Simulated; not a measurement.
# Au2Sb2, a composed functional: a self-consistent calculation at fixed positions

Program: an electronic-structure code (development build), plane waves with its own PAW datasets. The cell is a known structure type with other elements put in, then strained and with its atoms displaced. It was generated, and needn't be a real material.

## Input

Lengths are in Å, energies in eV and positions fractional. Keys for the starting density, mixing and convergence are left out.

```yaml
crystal:
  lattice:
    - [2.30571, 4.14491, -0.000465]
    - [-2.311307, 4.148141, 0.013419]
    - [-0.022382, 0.012057, 7.476156]
  atoms:
    - { symbol: Au, position: [0.341301, 0.316247, 0.40334] }
    - { symbol: Au, position: [0.668644, 0.67182, 0.887244] }
    - { symbol: Sb, position: [0.344523, 0.369255, 0.981057] }
    - { symbol: Sb, position: [0.663407, 0.692443, 0.517988] }
kpoints:
  mp_grid: { grid: [3, 3, 1], shift: [0, 0, 0] }
magnetization:
  spin_polarized: false
scf:
  occupations: { method: cold, width: 0.043 }
hamiltonian:
  pseudopotentials: { kind: paw }
  xc:
    exchange: pbe
    correlation: pbe
    exx: { coeff: 0.457, omega: 0.336 }
basis:
  ecutwfc: 420
```

## Result

The hybrid ran on the mesh above. Its free energy and density were then corrected to a 5×5×3 mesh, by adding the change that a PBE run showed between the two meshes.

- Free energy: -39292.0655 eV per cell, -9823.0164 eV per atom (its zero depends on the PAW datasets)
- Valence electrons: 68
- k-points at the start of the run: 5
- Spin: not polarised

Electrons near each atom are the smooth valence density's integral over a sphere (radii in Å: Au 1.40, Sb 1.40). The spheres may overlap, only waves up to 11 Å⁻¹ are summed, and the values aren't ionic charges.

| Atom | Electrons |
|---|---|
| Au 1 | 17.77 |
| Au 2 | 17.83 |
| Sb 3 | 12.86 |
| Sb 4 | 12.89 |

Long-wave Fourier components of the smooth valence density, as its integral over the cell times exp(-iG·r), in electrons:

| h k l | d, Å | Re | Im |
|---|---|---|---|
| 0 0 1 | 7.476 | -1.08 | 4.53 |
| 1 1 0 | 4.146 | -25.0 | 1.93 |
| 0 1 0 | 4.036 | -23.7 | 1.67 |
| 1 0 0 | 4.032 | -26.4 | 0.74 |
| 0 0 2 | 3.738 | 26.9 | 26.7 |
| 1 1 1 | 3.631 | 18.1 | -1.78 |
| 1 1 -1 | 3.621 | -9.06 | 1.13 |
| 0 1 1 | 3.562 | -18.4 | 0.25 |
| 1 0 -1 | 3.554 | 14.5 | 2.77 |
| 1 0 1 | 3.543 | -13.3 | 0.05 |
| 0 1 -1 | 3.542 | 11.2 | 4.74 |
| 1 1 2 | 2.781 | -12.6 | -7.42 |
| 1 1 -2 | 2.772 | -6.97 | 14.0 |
| 0 1 2 | 2.752 | -7.57 | -10.2 |

This state isn't known to be the ground state.
